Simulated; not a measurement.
# C2CdN2S2, PBE: a self-consistent calculation at fixed positions

Program: an electronic-structure code (development build), plane waves with its own PAW datasets. The cell is a known structure type with other elements put in, at an estimated volume. It was generated, and needn't be a real material.

## Input

Lengths are in Å, energies in eV and positions fractional. Keys for the starting density, mixing and convergence are left out.

```yaml
crystal:
  lattice:
    - [0.0, 3.974282, 0.0]
    - [5.347877, -1.987141, 0.0]
    - [0.582249, 0.0, -6.300348]
  atoms:
    - { symbol: C, position: [0.2597, 0.5194, 0.7739] }
    - { symbol: C, position: [0.7403, 0.4806, 0.2261] }
    - { symbol: Cd, position: [0.0, 0.0, 0.0] }
    - { symbol: "N", position: [0.358, 0.716, 0.8362] }
    - { symbol: "N", position: [0.642, 0.284, 0.1638] }
    - { symbol: S, position: [0.1269, 0.2538, 0.6778] }
    - { symbol: S, position: [0.8731, 0.7462, 0.3222] }
kpoints:
  mp_grid: { grid: [5, 4, 3], shift: [0.5, 0.5, 0.0] }
magnetization:
  spin_polarized: false
scf:
  occupations: { method: gaussian, width: 0.2788 }
  lower_state_search: "off"
hamiltonian:
  pseudopotentials: { kind: paw }
  xc: pbe
basis:
  ecutwfc: 420
```

## Result

- Free energy: -11326.8409 eV per cell, -1618.1201 eV per atom (its zero depends on the PAW datasets)
- Energy extrapolated to zero smearing: -11326.8409 eV per cell
- Valence electrons: 50
- k-points at the start of the run: 30
- Spin: not polarised

Electrons near each atom are the smooth valence density's integral over a sphere (radii in Å: C 1.06, Cd 1.40, N 1.02, S 1.32). The spheres may overlap, only waves up to 11 Å⁻¹ are summed, and the values aren't ionic charges.

| Atom | Electrons |
|---|---|
| C 1 | 4.99 |
| C 2 | 4.99 |
| Cd 3 | 18.74 |
| N 4 | 5.33 |
| N 5 | 5.33 |
| S 6 | 5.81 |
| S 7 | 5.81 |

Long-wave Fourier components of the smooth valence density, as its integral over the cell times exp(-iG·r), in electrons:

| h k l | d, Å | Re | Im |
|---|---|---|---|
| 0 0 1 | 6.300 | 19.3 | 0.00 |
| 0 1 0 | 5.325 | 8.67 | 0.00 |
| 0 1 1 | 4.265 | 13.9 | 0.00 |
| 0 1 -1 | 3.894 | 14.6 | 0.00 |
| 1 0 0 | 3.724 | 14.6 | 0.00 |
| 1 -1 0 | 3.724 | 14.6 | 0.00 |
| 1 0 1 | 3.252 | 23.3 | 0.00 |
| 1 -1 -1 | 3.252 | 23.3 | 0.00 |
| 1 0 -1 | 3.161 | -3.04 | 0.00 |
| 1 -1 1 | 3.161 | -3.04 | 0.00 |
| 0 0 2 | 3.150 | 2.53 | 0.00 |
| 0 1 2 | 2.828 | 8.12 | 0.00 |
| 0 2 0 | 2.663 | 6.13 | 0.00 |
| 1 1 0 | 2.648 | 15.3 | 0.00 |

This state isn't known to be the ground state.
